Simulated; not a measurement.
# GeS4SrLi2, PBE: a self-consistent calculation at fixed positions

Program: an electronic-structure code (development build), plane waves with its own PAW datasets. The cell is strained, with displaced atoms. It was generated, and needn't be a real material.

## Input

Lengths are in Å, energies in eV and positions fractional. Keys for the starting density, mixing and convergence are left out.

```yaml
crystal:
  lattice:
    - [-3.29537, 3.276438, 3.846553]
    - [3.324749, -3.265045, 3.861734]
    - [3.299386, 3.269061, -3.836937]
  atoms:
    - { symbol: Ge, position: [0.510744, 0.481449, 0.015311] }
    - { symbol: S, position: [0.162125, 0.583395, 0.99379] }
    - { symbol: S, position: [0.472675, 0.478664, 0.585612] }
    - { symbol: S, position: [0.508291, 0.152588, 0.987539] }
    - { symbol: S, position: [0.86374, 0.844069, 0.380496] }
    - { symbol: Sr, position: [0.026509, 0.008021, 0.023563] }
    - { symbol: Li, position: [0.729941, 0.246512, 0.494589] }
    - { symbol: Li, position: [0.290351, 0.758166, 0.534703] }
kpoints:
  mp_grid: { grid: [4, 4, 4], shift: [0.0, 0.5, 0.0] }
magnetization:
  spin_polarized: false
scf:
  occupations: { method: fermi_dirac, width: 0.0123 }
  lower_state_search: "off"
hamiltonian:
  pseudopotentials: { kind: paw }
  xc: pbe
basis:
  ecutwfc: 420
```

## Result

- Free energy: -11865.4174 eV per cell, -1483.1772 eV per atom (its zero depends on the PAW datasets)
- Energy extrapolated to zero smearing: -11865.4174 eV per cell
- Valence electrons: 54
- k-points at the start of the run: 32
- Spin: not polarised

Electrons near each atom are the smooth valence density's integral over a sphere (radii in Å: Ge 1.40, S 1.32, Sr 1.40, Li 1.40). The spheres may overlap, only waves up to 11 Å⁻¹ are summed, and the values aren't ionic charges.

| Atom | Electrons |
|---|---|
| Ge 1 | 13.65 |
| S 2 | 5.38 |
| S 3 | 5.37 |
| S 4 | 5.72 |
| S 5 | 5.41 |
| Sr 6 | 8.02 |
| Li 7 | 2.74 |
| Li 8 | 2.92 |

Long-wave Fourier components of the smooth valence density, as its integral over the cell times exp(-iG·r), in electrons:

| h k l | d, Å | Re | Im |
|---|---|---|---|
| 0 1 0 | 5.043 | -7.89 | 0.08 |
| 1 0 -1 | 5.005 | -7.72 | -1.35 |
| 1 0 0 | 4.997 | -9.31 | -1.36 |
| 0 1 -1 | 4.982 | -6.45 | -1.38 |
| 0 0 1 | 4.659 | 15.4 | -1.93 |
| 1 -1 0 | 4.653 | 15.8 | -4.44 |
| 1 1 -1 | 3.854 | 6.43 | 2.00 |
| 1 -1 -1 | 3.312 | 9.58 | -0.59 |
| 1 -1 1 | 3.273 | 8.54 | -6.18 |
| 1 1 0 | 2.980 | 17.9 | 7.49 |
| 0 2 -1 | 2.973 | 14.6 | -5.60 |
| 2 0 -1 | 2.963 | 15.7 | -8.32 |
| 1 1 -2 | 2.959 | 19.5 | 11.5 |
| 0 1 1 | 2.768 | -3.64 | -4.98 |

This state isn't known to be the ground state.
